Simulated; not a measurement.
# Ho2Co6B4, PBE: a self-consistent calculation at fixed positions

Program: an electronic-structure code (development build), plane waves with its own PAW datasets. The cell is disordered. It was generated, and needn't be a real material.

## Input

Lengths are in Å, energies in eV and positions fractional. Keys for the starting density, mixing and convergence are left out.

```yaml
crystal:
  lattice:
    - [5.067375, -0.339006, -0.199435]
    - [-1.20858, 5.434096, 0.824613]
    - [-0.386334, -0.678564, 5.488321]
  atoms:
    - { symbol: Ho, position: [0.783722, 0.278834, 0.161839] }
    - { symbol: Ho, position: [0.210593, 0.102961, 0.954523] }
    - { symbol: Co, position: [0.543058, 0.302511, 0.559842] }
    - { symbol: Co, position: [0.084099, 0.093105, 0.485538] }
    - { symbol: Co, position: [0.517176, 0.659914, 0.349826] }
    - { symbol: Co, position: [0.21295, 0.482536, 0.638795] }
    - { symbol: Co, position: [0.006231, 0.706497, 0.369139] }
    - { symbol: Co, position: [0.208484, 0.633287, 0.013049] }
    - { symbol: B, position: [0.309002, 0.859857, 0.638974] }
    - { symbol: B, position: [0.52859, 0.520063, 0.912174] }
    - { symbol: B, position: [0.631594, 0.039031, 0.788803] }
    - { symbol: B, position: [0.754639, 0.82129, 0.979678] }
kpoints:
  mp_grid: { grid: [4, 4, 3], shift: [0.0, 0.0, 0.0] }
magnetization:
  spin_polarized: false
scf:
  occupations: { method: fermi_dirac }
  lower_state_search: "off"
hamiltonian:
  pseudopotentials: { kind: paw }
  xc: pbe
basis:
  ecutwfc: 420
```

## Result

- Free energy: -54008.5320 eV per cell, -4500.7110 eV per atom (its zero depends on the PAW datasets)
- Energy extrapolated to zero smearing: -54007.7578 eV per cell
- Valence electrons: 156
- k-points at the start of the run: 26
- Spin: not polarised

Electrons near each atom are the smooth valence density's integral over a sphere (radii in Å: Ho 1.40, Co 1.39, B 1.15). The spheres may overlap, only waves up to 11 Å⁻¹ are summed, and the values aren't ionic charges.

| Atom | Electrons |
|---|---|
| Ho 1 | 19.36 |
| Ho 2 | 19.43 |
| Co 3 | 16.97 |
| Co 4 | 17.03 |
| Co 5 | 16.70 |
| Co 6 | 17.37 |
| Co 7 | 17.04 |
| Co 8 | 16.99 |
| B 9 | 2.97 |
| B 10 | 2.94 |
| B 11 | 2.92 |
| B 12 | 2.79 |

Long-wave Fourier components of the smooth valence density, as its integral over the cell times exp(-iG·r), in electrons:

| h k l | d, Å | Re | Im |
|---|---|---|---|
| 0 0 1 | 5.515 | -13.5 | -13.4 |
| 0 1 0 | 5.395 | -16.6 | -10.3 |
| 1 0 0 | 4.852 | 9.36 | -29.3 |
| 1 -1 0 | 4.252 | 1.95 | -3.82 |
| 0 1 1 | 3.884 | 22.9 | 2.89 |
| 0 1 -1 | 3.830 | -5.60 | -5.13 |
| 1 0 -1 | 3.822 | -20.3 | 2.70 |
| 1 -1 -1 | 3.528 | -17.2 | -5.24 |
| 1 0 1 | 3.487 | 28.5 | -11.4 |
| 1 -1 1 | 3.227 | -22.8 | 13.3 |
| 1 1 0 | 3.189 | 26.2 | 5.07 |
| 1 1 -1 | 2.825 | 10.9 | 5.14 |
| 0 0 2 | 2.758 | 31.2 | -0.10 |
| 1 -2 0 | 2.703 | 37.9 | -13.4 |

This state isn't known to be the ground state.
